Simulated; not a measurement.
# K2NaF6Mo, PBE: a self-consistent calculation at fixed positions

Program: an electronic-structure code (development build), plane waves with its own PAW datasets. The cell is strained, with displaced atoms. It was generated, and needn't be a real material.

## Input

Lengths are in Å, energies in eV and positions fractional. Keys for the starting density, mixing and convergence are left out.

```yaml
crystal:
  lattice:
    - [-0.020024, 4.260645, 4.204734]
    - [4.282722, 0.018833, 4.165877]
    - [4.226681, 4.165747, 0.074873]
  atoms:
    - { symbol: K, position: [0.219442, 0.266178, 0.242605] }
    - { symbol: K, position: [0.752411, 0.788529, 0.735887] }
    - { symbol: Na, position: [0.484943, 0.514619, 0.490115] }
    - { symbol: F, position: [0.760441, 0.266314, 0.217554] }
    - { symbol: F, position: [0.24403, 0.783447, 0.233669] }
    - { symbol: F, position: [0.227914, 0.758349, 0.760906] }
    - { symbol: F, position: [0.769526, 0.259863, 0.703936] }
    - { symbol: F, position: [0.252508, 0.234766, 0.719589] }
    - { symbol: F, position: [0.757894, 0.723777, 0.247618] }
    - { symbol: Mo, position: [0.975496, 0.007846, 0.972986] }
kpoints:
  mp_grid: { grid: [4, 4, 4], shift: [0.0, 0.5, 0.0] }
magnetization:
  spin_polarized: false
scf:
  occupations: { method: fermi_dirac }
  lower_state_search: "off"
hamiltonian:
  pseudopotentials: { kind: paw }
  xc: pbe
basis:
  ecutwfc: 420
```

## Result

- Free energy: -14375.8203 eV per cell, -1437.5820 eV per atom (its zero depends on the PAW datasets)
- Energy extrapolated to zero smearing: -14375.6175 eV per cell
- Valence electrons: 83
- k-points at the start of the run: 32
- Spin: not polarised

Electrons near each atom are the smooth valence density's integral over a sphere (radii in Å: K 1.40, Na 1.40, F 0.96, Mo 1.40). The spheres may overlap, only waves up to 11 Å⁻¹ are summed, and the values aren't ionic charges.

| Atom | Electrons |
|---|---|
| K 1 | 7.83 |
| K 2 | 7.82 |
| Na 3 | 8.87 |
| F 4 | 6.69 |
| F 5 | 6.69 |
| F 6 | 6.74 |
| F 7 | 6.74 |
| F 8 | 6.71 |
| F 9 | 6.72 |
| Mo 10 | 12.72 |

Long-wave Fourier components of the smooth valence density, as the integral over the cell of the density times exp(-iG·r), in electrons:

| h k l | d, Å | Re | Im |
|---|---|---|---|
| 1 0 0 | 4.914 | 6.86 | 1.02 |
| 1 1 1 | 4.884 | 0.30 | 2.49 |
| 0 1 0 | 4.852 | 4.06 | -0.14 |
| 0 0 1 | 4.768 | 1.85 | 0.95 |
| 0 1 1 | 4.264 | 16.7 | 6.12 |
| 1 0 1 | 4.202 | 16.7 | 2.61 |
| 1 1 0 | 4.147 | 17.0 | -1.86 |
| 1 -1 0 | 3.021 | 13.0 | 1.36 |
| 2 1 1 | 2.993 | 12.3 | 4.10 |
| 1 2 1 | 2.986 | 13.1 | -4.62 |
| 1 1 2 | 2.966 | 12.3 | 4.56 |
| 1 0 -1 | 2.960 | 13.1 | -0.42 |
| 0 1 -1 | 2.912 | 12.9 | -3.27 |
| 1 -1 -1 | 2.574 | -0.20 | -0.91 |

This state isn't known to be the ground state.
